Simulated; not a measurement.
# Au2B2Fe, a composed functional: a self-consistent calculation at fixed positions

Program: an electronic-structure code (development build), plane waves with its own PAW datasets. The cell is a known structure type with other elements put in, then strained and with its atoms displaced. It was generated, and needn't be a real material.

## Input

Lengths are in Å, energies in eV and positions fractional. Keys for the starting density, mixing and convergence are left out.

```yaml
crystal:
  lattice:
    - [0.009918, 3.712862, -0.002701]
    - [3.704818, 0.009918, 0.004724]
    - [1.851755, 1.864599, -4.393799]
  atoms:
    - { symbol: Au, position: [0.674147, 0.230906, 0.531201] }
    - { symbol: Au, position: [0.249926, 0.765896, 0.529013] }
    - { symbol: B, position: [0.443146, 0.390351, 0.166813] }
    - { symbol: B, position: [0.594491, 0.588091, 0.791728] }
    - { symbol: Fe, position: [0.917073, 0.00539, 0.001397] }
kpoints:
  mp_grid: { grid: [5, 5, 4], shift: [0.5, 0.5, 0.5] }
magnetization:
  spin_polarized: false
scf:
  occupations: { method: gaussian, width: 0.022 }
  lower_state_search: "off"
hamiltonian:
  pseudopotentials: { kind: paw }
  xc:
    exchange: { pbe: { weight: 1.0, kappa: 1.001, mu: 0.2416 } }
    correlation: lyp
basis:
  ecutwfc: 420
```

## Result

- Free energy: -31151.7068 eV per cell, -6230.3414 eV per atom (its zero depends on the PAW datasets)
- Energy extrapolated to zero smearing: -31151.7064 eV per cell
- Valence electrons: 60
- k-points at the start of the run: 50
- Spin: not polarised

Electrons near each atom are the smooth valence density's integral over a sphere (radii in Å: Au 1.40, B 1.15, Fe 1.40). The spheres may overlap, only waves up to 11 Å⁻¹ are summed, and the values aren't ionic charges.

| Atom | Electrons |
|---|---|
| Au 1 | 18.50 |
| Au 2 | 18.48 |
| B 3 | 2.91 |
| B 4 | 3.25 |
| Fe 5 | 15.44 |

Long-wave Fourier components of the smooth valence density, as its integral over the cell times exp(-iG·r), in electrons:

| h k l | d, Å | Re | Im |
|---|---|---|---|
| 0 0 1 | 4.395 | -14.1 | 5.73 |
| 1 0 1 | 3.422 | 14.1 | 6.32 |
| 1 0 0 | 3.418 | 1.74 | 5.05 |
| 0 1 0 | 3.417 | 12.4 | -0.59 |
| 0 1 1 | 3.411 | 6.87 | -0.60 |
| 1 1 1 | 2.630 | -7.77 | 3.94 |
| 1 -1 0 | 2.615 | -8.71 | 0.58 |
| 1 0 2 | 2.302 | 4.85 | 5.21 |
| 0 1 -1 | 2.301 | 7.80 | -0.65 |
| 1 0 -1 | 2.298 | 12.1 | 6.62 |
| 0 1 2 | 2.295 | 11.2 | -1.08 |
| 1 1 0 | 2.257 | 24.5 | 8.26 |
| 1 1 2 | 2.256 | 24.7 | 2.34 |
| 1 -1 1 | 2.250 | 25.2 | 5.60 |

This state isn't known to be the ground state.
